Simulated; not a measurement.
# Ca2Sb2Cu2Ba2H2I2, LDA: a self-consistent calculation at fixed positions

Program: an electronic-structure code (development build), plane waves with its own PAW datasets. The cell is a stack of two films. It was generated, and needn't be a real material.

## Input

Lengths are in Å, energies in eV and positions fractional. Keys for the starting density, mixing and convergence are left out.

```yaml
crystal:
  lattice:
    - [8.19629, -0.063872, 0.00847]
    - [0.037012, -4.606782, 0.050745]
    - [0.009699, -0.100284, 9.358249]
  atoms:
    - { symbol: Ca, position: [0.527872, 0.65889, 0.228836] }
    - { symbol: Ca, position: [0.083659, 0.61349, 0.193271] }
    - { symbol: Sb, position: [0.339114, 0.136202, 0.344784] }
    - { symbol: Sb, position: [0.782816, 0.14809, 0.038684] }
    - { symbol: Cu, position: [0.821957, 0.196132, 0.355724] }
    - { symbol: Cu, position: [0.326792, 0.128705, 0.094126] }
    - { symbol: Ba, position: [0.823394, 0.92106, 0.611448] }
    - { symbol: Ba, position: [0.404032, 0.39852, 0.860401] }
    - { symbol: H, position: [0.619746, 0.42697, 0.563665] }
    - { symbol: H, position: [0.63606, 0.977828, 0.826306] }
    - { symbol: I, position: [0.288236, 0.873482, 0.588409] }
    - { symbol: I, position: [0.949084, 0.404098, 0.857503] }
kpoints:
  mp_grid: { grid: [3, 4, 2], shift: [0.0, 0.5, 0.0] }
magnetization:
  spin_polarized: false
scf:
  occupations: { method: fermi_dirac }
  lower_state_search: "off"
hamiltonian:
  pseudopotentials: { kind: paw }
  xc: lda
basis:
  ecutwfc: 420
```

## Result

- Free energy: -55630.5810 eV per cell, -4635.8817 eV per atom (its zero depends on the PAW datasets)
- Energy extrapolated to zero smearing: -55630.4840 eV per cell
- Valence electrons: 144
- k-points at the start of the run: 12
- Spin: not polarised

Electrons near each atom are the smooth valence density's integral over a sphere (radii in Å: Ca 1.40, Sb 1.40, Cu 1.40, Ba 1.40, H 0.66, I 1.40). The spheres may overlap, only waves up to 11 Å⁻¹ are summed, and the values aren't ionic charges.

| Atom | Electrons |
|---|---|
| Ca 1 | 8.45 |
| Ca 2 | 8.36 |
| Sb 3 | 13.35 |
| Sb 4 | 13.20 |
| Cu 5 | 18.25 |
| Cu 6 | 18.66 |
| Ba 7 | 7.39 |
| Ba 8 | 7.41 |
| H 9 | 0.54 |
| H 10 | 0.57 |
| I 11 | 15.18 |
| I 12 | 15.25 |

Long-wave Fourier components of the smooth valence density, as its integral over the cell times exp(-iG·r), in electrons:

| h k l | d, Å | Re | Im |
|---|---|---|---|
| 0 0 1 | 9.357 | 8.96 | -23.1 |
| 1 0 0 | 8.195 | 0.40 | -7.02 |
| 1 0 1 | 6.170 | -0.85 | 12.0 |
| 1 0 -1 | 6.159 | 4.72 | -9.18 |
| 0 0 2 | 4.678 | -1.44 | 0.37 |
| 0 1 0 | 4.606 | 21.2 | -34.4 |
| 0 1 1 | 4.168 | -29.4 | -30.4 |
| 2 0 0 | 4.098 | -26.9 | 53.1 |
| 0 1 -1 | 4.097 | 3.18 | -4.65 |
| 1 0 2 | 4.066 | -24.3 | 13.7 |
| 1 0 -2 | 4.060 | 21.9 | -12.5 |
| 1 1 0 | 4.042 | 0.93 | -13.3 |
| 1 -1 0 | 3.988 | -25.5 | -2.58 |
| 2 0 1 | 3.756 | 17.2 | 10.8 |

This state isn't known to be the ground state.
